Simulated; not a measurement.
# Rh, HSE06: a self-consistent calculation at fixed positions

Program: an electronic-structure code (development build), plane waves with its own PAW datasets. The cell matches entry 1534917 of the Crystallography Open Database, at 0.976 times its volume per atom.

## Input

Lengths are in Å, energies in eV and positions fractional. Keys for the starting density, mixing and convergence are left out.

```yaml
crystal:
  lattice:
    - [0.0, 1.899689, 1.899689]
    - [1.899689, 0.0, 1.899689]
    - [1.899689, 1.899689, 0.0]
  atoms:
    - { symbol: Rh, position: [0.0, 0.0, 0.0], spin: 1.0 }
kpoints:
  mp_grid: { grid: [8, 8, 8], shift: [0, 0, 0] }
magnetization:
  spin_polarized: true
scf:
  occupations: { method: cold, width: 0.0568 }
hamiltonian:
  pseudopotentials: { kind: paw }
  xc: hse06
basis:
  ecutwfc: 420
```

## Result

- Free energy: -6404.6622 eV per cell, -6404.6622 eV per atom (its zero depends on the PAW datasets)
- Energy extrapolated to zero smearing: -6404.6620 eV per cell
- Valence electrons: 17
- k-points at the start of the run: 29
- Spin: collinear
- Total spin moment of the cell: about 0.6 μB

Electrons near each atom are the smooth valence density's integral over a sphere (radii in Å: Rh 1.40). The spheres may overlap, only waves up to 11 Å⁻¹ are summed, and the values aren't ionic charges. The spin moments are the program's own, from other spheres that don't overlap.

| Atom | Electrons | Spin moment, μB |
|---|---|---|
| Rh 1 | 16.46 | 0.59 |

Long-wave Fourier components of the smooth valence density, as its integral over the cell times exp(-iG·r), in electrons:

| h k l | d, Å | Re | Im |
|---|---|---|---|
| 0 0 1 | 2.194 | 7.58 | 0.00 |
| 0 1 0 | 2.194 | 7.58 | 0.00 |
| 1 0 0 | 2.194 | 7.58 | 0.00 |
| 1 1 1 | 2.194 | 7.58 | 0.00 |
| 0 1 1 | 1.900 | 6.12 | 0.00 |
| 1 0 1 | 1.900 | 6.12 | 0.00 |
| 1 1 0 | 1.900 | 6.12 | 0.00 |
| 0 1 -1 | 1.343 | 2.78 | 0.00 |
| 1 0 -1 | 1.343 | 2.78 | 0.00 |
| 1 1 2 | 1.343 | 2.78 | 0.00 |
| 1 2 1 | 1.343 | 2.78 | 0.00 |
| 1 -1 0 | 1.343 | 2.78 | 0.00 |
| 2 1 1 | 1.343 | 2.78 | 0.00 |
| 0 1 2 | 1.146 | 1.56 | 0.00 |

This state isn't known to be the ground state.
